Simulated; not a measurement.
# As4YLi, r2SCAN: a self-consistent calculation at fixed positions

Program: an electronic-structure code (development build), plane waves with its own PAW datasets. The cell is a known structure type with other elements put in, at an estimated volume. It was generated, and needn't be a real material.

## Input

Lengths are in Å, energies in eV and positions fractional. Keys for the starting density, mixing and convergence are left out.

```yaml
crystal:
  lattice:
    - [4.431807, 0.0, 0.0]
    - [-2.215904, 3.838059, 0.0]
    - [0.0, 0.0, 7.054672]
  atoms:
    - { symbol: As, position: [0.6667, 0.3333, 0.22249] }
    - { symbol: As, position: [0.6666, 0.3333, 0.77751] }
    - { symbol: As, position: [0.3333, 0.6667, 0.30839] }
    - { symbol: As, position: [0.3334, 0.6667, 0.69161] }
    - { symbol: "Y", position: [0.0, 0.0, 0.0] }
    - { symbol: Li, position: [0.0, 0.0, 0.5] }
kpoints:
  mp_grid: { grid: [5, 5, 3], shift: [0.0, 0.0, 0.0] }
magnetization:
  spin_polarized: false
scf:
  occupations: { method: fermi_dirac }
  lower_state_search: "off"
hamiltonian:
  pseudopotentials: { kind: paw }
  xc: r2scan
basis:
  ecutwfc: 500
```

## Result

- Free energy: -23524.6151 eV per cell, -3920.7692 eV per atom (its zero depends on the PAW datasets)
- Energy extrapolated to zero smearing: -23524.5548 eV per cell
- Valence electrons: 74
- k-points at the start of the run: 24
- Spin: not polarised

Electrons near each atom are the smooth valence density's integral over a sphere (radii in Å: As 1.40, Y 1.40, Li 1.40). The spheres may overlap, only waves up to 11 Å⁻¹ are summed, and the values aren't ionic charges.

| Atom | Electrons |
|---|---|
| As 1 | 14.15 |
| As 2 | 14.15 |
| As 3 | 14.03 |
| As 4 | 14.03 |
| Y 5 | 8.85 |
| Li 6 | 2.56 |

Long-wave Fourier components of the smooth valence density, as its integral over the cell times exp(-iG·r), in electrons:

| h k l | d, Å | Re | Im |
|---|---|---|---|
| 0 0 1 | 7.055 | 1.53 | 0.00 |
| 0 1 0 | 3.838 | -14.4 | -0.10 |
| 1 0 0 | 3.838 | -14.4 | 0.10 |
| 1 -1 0 | 3.838 | -14.4 | -0.10 |
| 0 0 2 | 3.527 | -29.1 | 0.00 |
| 0 1 1 | 3.371 | 5.96 | -9.87 |
| 0 1 -1 | 3.371 | 5.96 | -9.87 |
| 1 0 1 | 3.371 | 5.96 | 9.86 |
| 1 0 -1 | 3.371 | 5.96 | 9.88 |
| 1 -1 1 | 3.371 | 5.96 | -9.86 |
| 1 -1 -1 | 3.371 | 5.96 | -9.88 |
| 0 1 2 | 2.597 | 21.2 | 3.10 |
| 0 1 -2 | 2.597 | 21.2 | 3.10 |
| 1 0 2 | 2.597 | 21.2 | -3.10 |

This state isn't known to be the ground state.
